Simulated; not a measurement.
# Pt4Ba2Hg8, r2SCAN: a self-consistent calculation at fixed positions

Program: an electronic-structure code (development build), plane waves with its own PAW datasets. The cell is a known structure type with other elements put in, then strained and with its atoms displaced. It was generated, and needn't be a real material.

## Input

Lengths are in Å, energies in eV and positions fractional. Keys for the starting density, mixing and convergence are left out.

```yaml
crystal:
  lattice:
    - [8.298175, 0.129074, 0.084195]
    - [0.129074, 8.113852, 0.245312]
    - [0.044878, 0.130756, 4.304848]
  atoms:
    - { symbol: Pt, position: [0.26836, 0.284767, 0.018113] }
    - { symbol: Pt, position: [0.22798, 0.782197, 0.500645] }
    - { symbol: Pt, position: [0.725901, 0.731835, 0.023013] }
    - { symbol: Pt, position: [0.76004, 0.239196, 0.515769] }
    - { symbol: Ba, position: [0.992842, 0.018095, 0.98938] }
    - { symbol: Ba, position: [0.493496, 0.487018, 0.470587] }
    - { symbol: Hg, position: [0.851368, 0.402391, 0.015473] }
    - { symbol: Hg, position: [0.107548, 0.363943, 0.50104] }
    - { symbol: Hg, position: [0.161507, 0.603076, 0.003676] }
    - { symbol: Hg, position: [0.91672, 0.648984, 0.531506] }
    - { symbol: Hg, position: [0.341422, 0.120802, 0.492818] }
    - { symbol: Hg, position: [0.573888, 0.167789, 0.005377] }
    - { symbol: Hg, position: [0.6581, 0.907359, 0.47377] }
    - { symbol: Hg, position: [0.398459, 0.843765, 0.978009] }
kpoints:
  mp_grid: { grid: [2, 3, 4], shift: [0.0, 0.0, 0.5] }
magnetization:
  spin_polarized: false
scf:
  occupations: { method: fermi_dirac }
  lower_state_search: "off"
hamiltonian:
  pseudopotentials: { kind: paw }
  xc: r2scan
basis:
  ecutwfc: 500
```

## Result

- Free energy: -172700.9595 eV per cell, -12335.7828 eV per atom (its zero depends on the PAW datasets)
- Energy extrapolated to zero smearing: -172700.8687 eV per cell
- Valence electrons: 252
- k-points at the start of the run: 12
- Spin: not polarised

Electrons near each atom are the smooth valence density's integral over a sphere (radii in Å: Pt 1.40, Ba 1.40, Hg 1.40). The spheres may overlap, only waves up to 11 Å⁻¹ are summed, and the values aren't ionic charges.

| Atom | Electrons |
|---|---|
| Pt 1 | 17.37 |
| Pt 2 | 17.18 |
| Pt 3 | 17.14 |
| Pt 4 | 17.17 |
| Ba 5 | 7.41 |
| Ba 6 | 7.46 |
| Hg 7 | 18.81 |
| Hg 8 | 18.90 |
| Hg 9 | 18.86 |
| Hg 10 | 18.78 |
| Hg 11 | 18.90 |
| Hg 12 | 18.82 |
| Hg 13 | 18.79 |
| Hg 14 | 18.80 |

Long-wave Fourier components of the smooth valence density, as its integral over the cell times exp(-iG·r), in electrons:

| h k l | d, Å | Re | Im |
|---|---|---|---|
| 1 0 0 | 8.294 | -1.45 | -5.87 |
| 0 1 0 | 8.100 | -5.80 | -3.45 |
| 1 1 0 | 5.885 | -49.3 | 7.19 |
| 1 -1 0 | 5.708 | -47.7 | -2.82 |
| 0 0 1 | 4.298 | 0.20 | -3.19 |
| 2 0 0 | 4.147 | -41.9 | -0.46 |
| 0 2 0 | 4.050 | -45.5 | 5.90 |
| 0 1 1 | 3.895 | -13.5 | 1.52 |
| 1 0 1 | 3.846 | -11.3 | 3.49 |
| 1 0 -1 | 3.787 | -14.3 | -4.20 |
| 2 1 0 | 3.738 | 2.08 | -0.88 |
| 0 1 -1 | 3.706 | -8.61 | 1.66 |
| 1 2 0 | 3.684 | 6.47 | 1.50 |
| 2 -1 0 | 3.646 | -1.32 | 1.97 |

This state isn't known to be the ground state.
